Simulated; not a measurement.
# Fe2YGa2, PBE +U with spin-orbit coupling: a self-consistent calculation at fixed positions

Program: an electronic-structure code (development build), plane waves with its own PAW datasets. The cell is a known structure type with other elements put in, at an estimated volume. It was generated, and needn't be a real material.

## Input

Lengths are in Å, energies in eV and positions fractional. Keys for the starting density, mixing and convergence are left out.

```yaml
crystal:
  lattice:
    - [0.0, 3.89473, 0.0]
    - [3.89473, 0.0, 0.0]
    - [1.947365, 1.947365, -5.247342]
  atoms:
    - { symbol: Fe, position: [0.75, 0.25, 0.5], spin: 4, spin_axis: [-0.89074, 0.45433, 0.01287] }
    - { symbol: Fe, position: [0.25, 0.75, 0.5], spin: 4, spin_axis: [-0.89074, 0.45433, 0.01287] }
    - { symbol: "Y", position: [0.0, 0.0, 0.0] }
    - { symbol: Ga, position: [0.375, 0.375, 0.25] }
    - { symbol: Ga, position: [0.625, 0.625, 0.75] }
kpoints:
  mp_grid: { grid: [5, 5, 4], shift: [0.5, 0.5, 0.5] }
magnetization:
  noncollinear: true
  spin_orbit: true
scf:
  occupations: { method: gaussian, width: 0.0691 }
hamiltonian:
  pseudopotentials: { kind: paw_fr }
  xc: pbe
  hubbard:
    projectors: all-electron-ortho-atomic
    sites: [{ species: Fe, l: d, u_eff: 4.33 }]
basis:
  ecutwfc: 420
```

## Result

- Free energy: -20372.6580 eV per cell, -4074.5316 eV per atom (its zero depends on the PAW datasets)
- Energy extrapolated to zero smearing: -20372.6531 eV per cell
- Valence electrons: 69
- k-points at the start of the run: 50
- Spin: spinor wavefunctions
- Total spin moment of the cell: about (-4.5, 2.3, -0.1) μB

Electrons near each atom are the smooth valence density's integral over a sphere (radii in Å: Fe 1.40, Y 1.40, Ga 1.40). The spheres may overlap, only waves up to 11 Å⁻¹ are summed, and the values aren't ionic charges. The spin moments are the program's own, under a smooth weight round each atom that overlaps its neighbours', so an atom can show some of a neighbour's spin and they needn't add up to the total.

| Atom | Electrons | Spin moment (x, y, z), μB |
|---|---|---|
| Fe 1 | 15.83 | -2.28, 1.16, -0.04 |
| Fe 2 | 15.83 | -2.28, 1.16, -0.04 |
| Y 3 | 8.91 | 0.07, -0.04, 0.00 |
| Ga 4 | 12.65 | -0.01, 0.01, 0.00 |
| Ga 5 | 12.65 | -0.01, 0.01, 0.00 |

Eigenvalues of the Hubbard occupation matrices (spin and orbital together):

- Fe 1 3d: 0.09 0.11 0.12 0.81 0.83 0.94 0.94 0.96 0.96 0.96
- Fe 2 3d: 0.09 0.11 0.12 0.81 0.83 0.94 0.94 0.96 0.96 0.96

Long-wave Fourier components of the smooth valence density, as its integral over the cell times exp(-iG·r), in electrons:

| h k l | d, Å | Re | Im |
|---|---|---|---|
| 0 0 1 | 5.247 | -20.0 | 0.00 |
| 0 1 0 | 3.651 | -7.77 | 0.00 |
| 0 1 1 | 3.651 | -7.77 | 0.00 |
| 1 0 0 | 3.651 | -7.81 | 0.00 |
| 1 0 1 | 3.651 | -7.77 | 0.00 |
| 1 1 1 | 2.754 | 0.27 | 0.00 |
| 1 -1 0 | 2.754 | 0.27 | 0.00 |
| 0 0 2 | 2.624 | 8.53 | 0.00 |
| 0 1 2 | 2.603 | 16.2 | 0.00 |
| 0 1 -1 | 2.603 | 16.2 | 0.00 |
| 1 0 2 | 2.603 | 16.2 | 0.00 |
| 1 0 -1 | 2.603 | 16.2 | 0.00 |
| 1 1 0 | 2.438 | 23.9 | 0.00 |
| 1 1 2 | 2.438 | 23.9 | 0.00 |

This state isn't known to be the ground state.
